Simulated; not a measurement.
# NaF, r2SCAN: a self-consistent calculation at fixed positions

Program: an electronic-structure code (development build), plane waves with its own PAW datasets. The cell is strained, with displaced atoms. It was generated, and needn't be a real material.

## Input

Lengths are in Å, energies in eV and positions fractional. Keys for the starting density, mixing and convergence are left out.

```yaml
crystal:
  lattice:
    - [-0.024516, 2.260064, 2.255547]
    - [2.308408, -0.032914, 2.263944]
    - [2.289887, 2.24994, -0.014392]
  atoms:
    - { symbol: Na, position: [0.998898, 0.010193, 0.018611] }
    - { symbol: F, position: [0.427119, 0.52, 0.517256] }
kpoints:
  mp_grid: { grid: [7, 7, 7], shift: [0.5, 0.0, 0.0] }
magnetization:
  spin_polarized: false
scf:
  occupations: { method: fermi_dirac }
  lower_state_search: "off"
hamiltonian:
  pseudopotentials: { kind: paw }
  xc: r2scan
basis:
  ecutwfc: 500
```

## Result

- Free energy: -2301.2924 eV per cell, -1150.6462 eV per atom (its zero depends on the PAW datasets)
- Energy extrapolated to zero smearing: -2301.2924 eV per cell
- Valence electrons: 16
- k-points at the start of the run: 172
- Spin: not polarised

Electrons near each atom are the smooth valence density's integral over a sphere (radii in Å: Na 1.40, F 0.96). The spheres may overlap, only waves up to 11 Å⁻¹ are summed, and the values aren't ionic charges.

| Atom | Electrons |
|---|---|
| Na 1 | 8.56 |
| F 2 | 6.76 |

Long-wave Fourier components of the smooth valence density, as its integral over the cell times exp(-iG·r), in electrons:

| h k l | d, Å | Re | Im |
|---|---|---|---|
| 0 1 0 | 2.659 | 1.18 | 0.25 |
| 1 0 0 | 2.646 | 1.69 | -2.25 |
| 0 0 1 | 2.631 | 1.14 | -0.18 |
| 1 1 1 | 2.608 | 1.20 | -2.23 |
| 0 1 1 | 2.311 | 10.3 | -2.14 |
| 1 0 1 | 2.271 | 10.1 | 0.94 |
| 1 1 0 | 2.267 | 10.1 | 1.16 |
| 1 -1 0 | 1.635 | 6.97 | 2.00 |
| 1 0 -1 | 1.621 | 6.89 | 2.16 |
| 1 2 1 | 1.616 | 7.24 | -0.74 |
| 0 1 -1 | 1.613 | 7.34 | 0.18 |
| 1 1 2 | 1.605 | 7.10 | -0.90 |
| 2 1 1 | 1.596 | 6.53 | 1.14 |
| 0 2 1 | 1.396 | 1.36 | -0.07 |

This state isn't known to be the ground state.
